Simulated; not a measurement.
# N6Mg6B2, PBE: a self-consistent calculation at fixed positions

Program: an electronic-structure code (development build), plane waves with its own PAW datasets. The cell matches entry 1511235 of the Crystallography Open Database, at 1.039 times its volume per atom.

## Input

Lengths are in Å, energies in eV and positions fractional. Keys for the starting density, mixing and convergence are left out.

```yaml
crystal:
  lattice:
    - [1.794959, 3.108949, 0.0]
    - [-1.794949, 3.108949, 0.0]
    - [0.0, 0.0, 16.240578]
  atoms:
    - { symbol: "N", position: [0.3333, 0.3334, 0.25] }
    - { symbol: "N", position: [0.6666, 0.6667, 0.75] }
    - { symbol: "N", position: [0.0, 0.0, 0.0834] }
    - { symbol: "N", position: [0.0, 0.0, 0.5834] }
    - { symbol: "N", position: [0.0, 0.0, 0.4166] }
    - { symbol: "N", position: [0.0, 0.0, 0.9166] }
    - { symbol: Mg, position: [0.3333, 0.3334, 0.1231] }
    - { symbol: Mg, position: [0.6666, 0.6667, 0.6231] }
    - { symbol: Mg, position: [0.3333, 0.3334, 0.3769] }
    - { symbol: Mg, position: [0.6667, 0.6667, 0.8769] }
    - { symbol: Mg, position: [0.0, 0.0, 0.25] }
    - { symbol: Mg, position: [0.0, 0.0, 0.75] }
    - { symbol: B, position: [0.0, 0.0, 0.0] }
    - { symbol: B, position: [0.0, 0.0, 0.5] }
kpoints:
  mp_grid: { grid: [6, 6, 2], shift: [0.0, 0.0, 0.5] }
magnetization:
  spin_polarized: false
scf:
  occupations: { method: fermi_dirac }
  lower_state_search: "off"
hamiltonian:
  pseudopotentials: { kind: paw }
  xc: pbe
basis:
  ecutwfc: 420
```

## Result

- Free energy: -14170.6161 eV per cell, -1012.1869 eV per atom (its zero depends on the PAW datasets)
- Energy extrapolated to zero smearing: -14170.6160 eV per cell
- Valence electrons: 96
- k-points at the start of the run: 36
- Spin: not polarised

Electrons near each atom are the smooth valence density's integral over a sphere (radii in Å: N 1.02, Mg 1.40, B 1.15). The spheres may overlap, only waves up to 11 Å⁻¹ are summed, and the values aren't ionic charges.

| Atom | Electrons |
|---|---|
| N 1 | 4.92 |
| N 2 | 4.92 |
| N 3 | 5.14 |
| N 4 | 5.14 |
| N 5 | 5.14 |
| N 6 | 5.14 |
| Mg 7 | 9.36 |
| Mg 8 | 9.36 |
| Mg 9 | 9.36 |
| Mg 10 | 9.36 |
| Mg 11 | 9.46 |
| Mg 12 | 9.46 |
| B 13 | 4.29 |
| B 14 | 4.29 |

Long-wave Fourier components of the smooth valence density, as its integral over the cell times exp(-iG·r), in electrons:

| h k l | d, Å | Re | Im |
|---|---|---|---|
| 0 0 2 | 8.120 | -12.8 | 0.00 |
| 0 0 4 | 4.060 | -12.0 | 0.00 |
| 1 0 0 | 3.109 | 13.5 | 0.00 |
| 1 1 0 | 3.109 | 13.5 | 0.00 |
| 0 1 0 | 3.109 | 13.5 | 0.01 |
| 1 0 1 | 3.054 | -23.7 | 0.00 |
| 1 0 -1 | 3.054 | 23.7 | 0.01 |
| 1 1 1 | 3.054 | 23.7 | 0.00 |
| 1 1 -1 | 3.054 | -23.7 | 0.00 |
| 0 1 1 | 3.054 | -23.7 | 0.01 |
| 0 1 -1 | 3.054 | 23.7 | -0.01 |
| 1 0 2 | 2.903 | -1.51 | 0.00 |
| 1 0 -2 | 2.903 | -1.51 | 0.00 |
| 1 1 2 | 2.903 | -1.51 | 0.00 |

This state isn't known to be the ground state.
